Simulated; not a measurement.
# CuF3, a composed functional: a self-consistent calculation at fixed positions

Program: an electronic-structure code (development build), plane waves with its own PAW datasets. The system is an isolated atom, molecule or cluster in a periodic box.

## Input

Lengths are in Å, energies in eV and positions fractional. Keys for the starting density, mixing and convergence are left out.

```yaml
crystal:
  lattice:
    - [11.802341, 0.0, 0.0]
    - [0.0, 11.802341, 0.0]
    - [0.0, 0.0, 11.802341]
  atoms:
    - { symbol: Cu, position: [0.5, 0.5, 0.5] }
    - { symbol: F, position: [0.641010775, 0.5, 0.557929597] }
    - { symbol: F, position: [0.429494612, 0.622118914, 0.557929597] }
    - { symbol: F, position: [0.429494612, 0.377881086, 0.557929597] }
kpoints:
  mp_grid: { grid: [1, 1, 1], shift: [0, 0, 0] }
magnetization:
  spin_polarized: false
scf:
  occupations: { method: fermi_dirac }
hamiltonian:
  pseudopotentials: { kind: paw }
  xc:
    exchange: pbe
    correlation: pbe
    exx: { coeff: 0.477, omega: 0.121 }
basis:
  ecutwfc: 420
```

## Result

- Free energy: -9040.1738 eV per cell, -2260.0435 eV per atom (its zero depends on the PAW datasets)
- Valence electrons: 40
- k-points at the start of the run: 1
- Spin: not polarised

Electrons near each atom are the smooth valence density's integral over a sphere (radii in Å: Cu 1.40, F 0.96). The spheres may overlap, only waves up to 11 Å⁻¹ are summed, and the values aren't ionic charges.

| Atom | Electrons |
|---|---|
| Cu 1 | 19.04 |
| F 2 | 6.68 |
| F 3 | 6.64 |
| F 4 | 6.64 |

Long-wave Fourier components of the smooth valence density, as its integral over the cell times exp(-iG·r), in electrons:

| h k l | d, Å | Re | Im |
|---|---|---|---|
| 0 0 1 | 11.802 | -37.9 | 7.73 |
| 0 1 0 | 11.802 | -35.3 | 0.00 |
| 1 0 0 | 11.802 | -35.2 | -0.55 |
| 0 1 1 | 8.345 | 33.5 | -6.19 |
| 0 1 -1 | 8.345 | 33.5 | 6.19 |
| 1 0 1 | 8.345 | 33.6 | -5.66 |
| 1 0 -1 | 8.345 | 33.3 | 6.67 |
| 1 1 0 | 8.345 | 31.0 | -1.14 |
| 1 -1 0 | 8.345 | 31.0 | -1.14 |
| 1 1 1 | 6.814 | -29.2 | 5.86 |
| 1 1 -1 | 6.814 | -30.0 | -3.77 |
| 1 -1 1 | 6.814 | -29.2 | 5.86 |
| 1 -1 -1 | 6.814 | -30.0 | -3.77 |
| 0 0 2 | 5.901 | 32.1 | -13.6 |

This state isn't known to be the ground state.
